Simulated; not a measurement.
# Yb2S2, r2SCAN0: a self-consistent calculation at fixed positions

Program: an electronic-structure code (development build), plane waves with its own PAW datasets. The cell is strained, with displaced atoms. It was generated, and needn't be a real material.

## Input

Lengths are in Å, energies in eV and positions fractional. Keys for the starting density, mixing and convergence are left out.

```yaml
crystal:
  lattice:
    - [-2.751066, 0.003589, 2.84099]
    - [2.774775, 0.007201, 2.864699]
    - [0.003612, 5.592869, 0.01079]
  atoms:
    - { symbol: Yb, position: [0.001587, 0.029682, 0.483723], spin: 1.0 }
    - { symbol: Yb, position: [0.515234, 0.5348, 0.009269], spin: 1.0 }
    - { symbol: S, position: [0.995966, 0.01871, 0.005572] }
    - { symbol: S, position: [0.486678, 0.509413, 0.489964] }
kpoints:
  mp_grid: { grid: [3, 3, 2], shift: [0, 0, 0] }
magnetization:
  spin_polarized: true
scf:
  occupations: { method: fermi_dirac }
hamiltonian:
  pseudopotentials: { kind: paw }
  xc: r2scan0
basis:
  ecutwfc: 500
```

## Result

The hybrid ran on the mesh above. Its free energy and density were then corrected to a 5×5×3 mesh, by adding the change that an r2SCAN run showed between the two meshes.

- Free energy: -29421.7899 eV per cell, -7355.4475 eV per atom (its zero depends on the PAW datasets)
- Valence electrons: 60
- k-points at the start of the run: 10
- Spin: collinear, with every site's spin moment under 0.01 μB

Electrons near each atom are the smooth valence density's integral over a sphere (radii in Å: Yb 1.40, S 1.32). The spheres may overlap, only waves up to 11 Å⁻¹ are summed, and the values aren't ionic charges.

| Atom | Electrons |
|---|---|
| Yb 1 | 22.19 |
| Yb 2 | 22.18 |
| S 3 | 5.52 |
| S 4 | 5.51 |

Long-wave Fourier components of the smooth valence density, as its integral over the cell times exp(-iG·r), in electrons:

| h k l | d, Å | Re | Im |
|---|---|---|---|
| 0 0 1 | 5.593 | 0.08 | -3.88 |
| 0 1 0 | 3.986 | 0.10 | 0.37 |
| 1 0 0 | 3.953 | 0.10 | 1.39 |
| 0 1 1 | 3.252 | -27.8 | 5.76 |
| 0 1 -1 | 3.241 | -27.6 | 7.09 |
| 1 0 1 | 3.231 | -28.2 | 1.49 |
| 1 0 -1 | 3.225 | -28.3 | 2.84 |
| 1 1 0 | 2.853 | 36.1 | -8.28 |
| 0 0 2 | 2.796 | 36.1 | 1.52 |
| 1 -1 0 | 2.763 | 35.8 | 5.37 |
| 1 1 1 | 2.545 | -0.96 | -4.46 |
| 1 1 -1 | 2.537 | 0.17 | 0.59 |
| 1 -1 -1 | 2.478 | -0.22 | 1.74 |
| 1 -1 1 | 2.476 | 0.56 | -3.26 |

This state isn't known to be the ground state.
